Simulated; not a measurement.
# Cu6P2Se8, RPBE: a self-consistent calculation at fixed positions

Program: an electronic-structure code (development build), plane waves with its own PAW datasets. The cell is a slab in vacuum. It was generated, and needn't be a real material.

## Input

Lengths are in Å, energies in eV and positions fractional. Keys for the starting density, mixing and convergence are left out.

```yaml
crystal:
  lattice:
    - [10.08663, 0.0, 0.0]
    - [0.110993, 6.416129, 0.0]
    - [0.0, 0.0, 21.2862336]
  atoms:
    - { symbol: Cu, position: [0.64172, 0.521702, 0.58661718] }
    - { symbol: Cu, position: [0.20885, 0.963896, 0.54271576] }
    - { symbol: Cu, position: [0.840323, 0.98471, 0.60068088] }
    - { symbol: Cu, position: [0.011662, 0.48123, 0.52972729] }
    - { symbol: Cu, position: [0.560569, 0.031611, 0.483563] }
    - { symbol: Cu, position: [0.71796, 0.521316, 0.39931912] }
    - { symbol: P, position: [0.924663, 0.006169, 0.43018177] }
    - { symbol: P, position: [0.352845, 0.505945, 0.47021927] }
    - { symbol: Se, position: [0.928499, 0.397025, 0.42736871] }
    - { symbol: Se, position: [0.330942, 0.880172, 0.47597821] }
    - { symbol: Se, position: [0.609966, 0.870045, 0.57948354] }
    - { symbol: Se, position: [0.1932, 0.379964, 0.5425562] }
    - { symbol: Se, position: [0.861785, 0.387003, 0.59799202] }
    - { symbol: Se, position: [0.998396, 0.864431, 0.52033393] }
    - { symbol: Se, position: [0.566799, 0.386822, 0.49040897] }
    - { symbol: Se, position: [0.723596, 0.899369, 0.40315946] }
kpoints:
  mp_grid: { grid: [2, 3, 1], shift: [0.5, 0.0, 0.0] }
magnetization:
  spin_polarized: false
scf:
  occupations: { method: gaussian, width: 0.1644 }
  lower_state_search: "off"
hamiltonian:
  pseudopotentials: { kind: paw }
  xc: rpbe
efield:
  axis: 3
  dipole_correction: true
  amplitude: 0.002
basis:
  ecutwfc: 420
```

## Result

- Free energy: -85097.3651 eV per cell, -5318.5853 eV per atom (its zero depends on the PAW datasets)
- Energy extrapolated to zero smearing: -85097.2912 eV per cell
- Valence electrons: 252
- k-points at the start of the run: 3
- Spin: not polarised

Electrons near each atom are the smooth valence density's integral over a sphere (radii in Å: Cu 1.40, P 1.39, Se 1.40). The spheres may overlap, only waves up to 11 Å⁻¹ are summed, and the values aren't ionic charges.

| Atom | Electrons |
|---|---|
| Cu 1 | 18.53 |
| Cu 2 | 19.04 |
| Cu 3 | 18.22 |
| Cu 4 | 19.40 |
| Cu 5 | 18.61 |
| Cu 6 | 18.33 |
| P 7 | 4.53 |
| P 8 | 4.38 |
| Se 9 | 14.96 |
| Se 10 | 15.47 |
| Se 11 | 15.07 |
| Se 12 | 15.49 |
| Se 13 | 15.09 |
| Se 14 | 15.23 |
| Se 15 | 15.15 |
| Se 16 | 15.10 |

Long-wave Fourier components of the smooth valence density, as the integral over the cell of the density times exp(-iG·r), in electrons:

| h k l | d, Å | Re | Im |
|---|---|---|---|
| 0 0 1 | 21.286 | -228 | 16.9 |
| 0 0 2 | 10.643 | 165 | -29.8 |
| 1 0 0 | 10.085 | 10.6 | 56.0 |
| 1 0 1 | 9.114 | -6.51 | -33.7 |
| 1 0 -1 | 9.114 | -10.8 | -49.5 |
| 1 0 2 | 7.321 | -1.26 | -9.60 |
| 1 0 -2 | 7.321 | 8.58 | 18.9 |
| 0 0 3 | 7.095 | -84.6 | 36.0 |
| 0 1 0 | 6.416 | -2.83 | 7.20 |
| 0 1 1 | 6.143 | 2.59 | -1.46 |
| 0 1 -1 | 6.143 | -0.77 | -10.4 |
| 1 0 3 | 5.803 | 11.2 | 57.3 |
| 1 0 -3 | 5.803 | -6.29 | 20.4 |
| 0 1 2 | 5.495 | 2.57 | -3.88 |

This state isn't known to be the ground state.
